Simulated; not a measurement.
# La2O2Cs2, r2SCAN: a self-consistent calculation at fixed positions

Program: an electronic-structure code (development build), plane waves with its own PAW datasets. The cell is disordered. It was generated, and needn't be a real material.

## Input

Lengths are in Å, energies in eV and positions fractional. Keys for the starting density, mixing and convergence are left out.

```yaml
crystal:
  lattice:
    - [5.457008, -1.235678, -0.828163]
    - [-0.518817, 5.657587, -0.473545]
    - [1.037851, 0.452235, 5.563431]
  atoms:
    - { symbol: La, position: [0.892463, 0.044097, 0.030624] }
    - { symbol: La, position: [0.945175, 0.346902, 0.536131] }
    - { symbol: O, position: [0.984269, 0.608132, 0.903398] }
    - { symbol: O, position: [0.276087, 0.003644, 0.223141] }
    - { symbol: Cs, position: [0.366337, 0.936037, 0.681636] }
    - { symbol: Cs, position: [0.446572, 0.492458, 0.142301] }
kpoints:
  mp_grid: { grid: [4, 4, 3], shift: [0.5, 0.5, 0.5] }
magnetization:
  spin_polarized: false
scf:
  occupations: { method: fermi_dirac }
  lower_state_search: "off"
hamiltonian:
  pseudopotentials: { kind: paw }
  xc: r2scan
basis:
  ecutwfc: 500
```

## Result

- Free energy: -25037.2620 eV per cell, -4172.8770 eV per atom (its zero depends on the PAW datasets)
- Energy extrapolated to zero smearing: -25037.1790 eV per cell
- Valence electrons: 52
- k-points at the start of the run: 24
- Spin: not polarised

Electrons near each atom are the smooth valence density's integral over a sphere (radii in Å: La 1.40, O 0.95, Cs 1.40). The spheres may overlap, only waves up to 11 Å⁻¹ are summed, and the values aren't ionic charges.

| Atom | Electrons |
|---|---|
| La 1 | 8.28 |
| La 2 | 8.31 |
| O 3 | 5.52 |
| O 4 | 5.53 |
| Cs 5 | 6.75 |
| Cs 6 | 6.74 |

Long-wave Fourier components of the smooth valence density, as its integral over the cell times exp(-iG·r), in electrons:

| h k l | d, Å | Re | Im |
|---|---|---|---|
| 0 0 1 | 5.676 | 6.99 | -1.23 |
| 0 1 0 | 5.451 | 3.98 | -2.84 |
| 1 0 0 | 5.409 | 8.14 | -4.32 |
| 1 -1 0 | 4.564 | -5.87 | -0.59 |
| 0 1 -1 | 3.962 | 4.43 | 6.91 |
| 1 0 1 | 3.936 | -1.41 | 6.38 |
| 0 1 1 | 3.902 | -1.47 | 2.82 |
| 1 0 -1 | 3.895 | 5.16 | -3.36 |
| 1 -1 1 | 3.595 | 7.38 | -10.3 |
| 1 -1 -1 | 3.520 | 8.10 | 7.68 |
| 1 1 0 | 3.377 | 0.36 | -7.01 |
| 1 1 -1 | 2.906 | 4.60 | 12.9 |
| 1 1 1 | 2.899 | 1.71 | 2.85 |
| 0 0 2 | 2.838 | 1.41 | -4.79 |

This state isn't known to be the ground state.
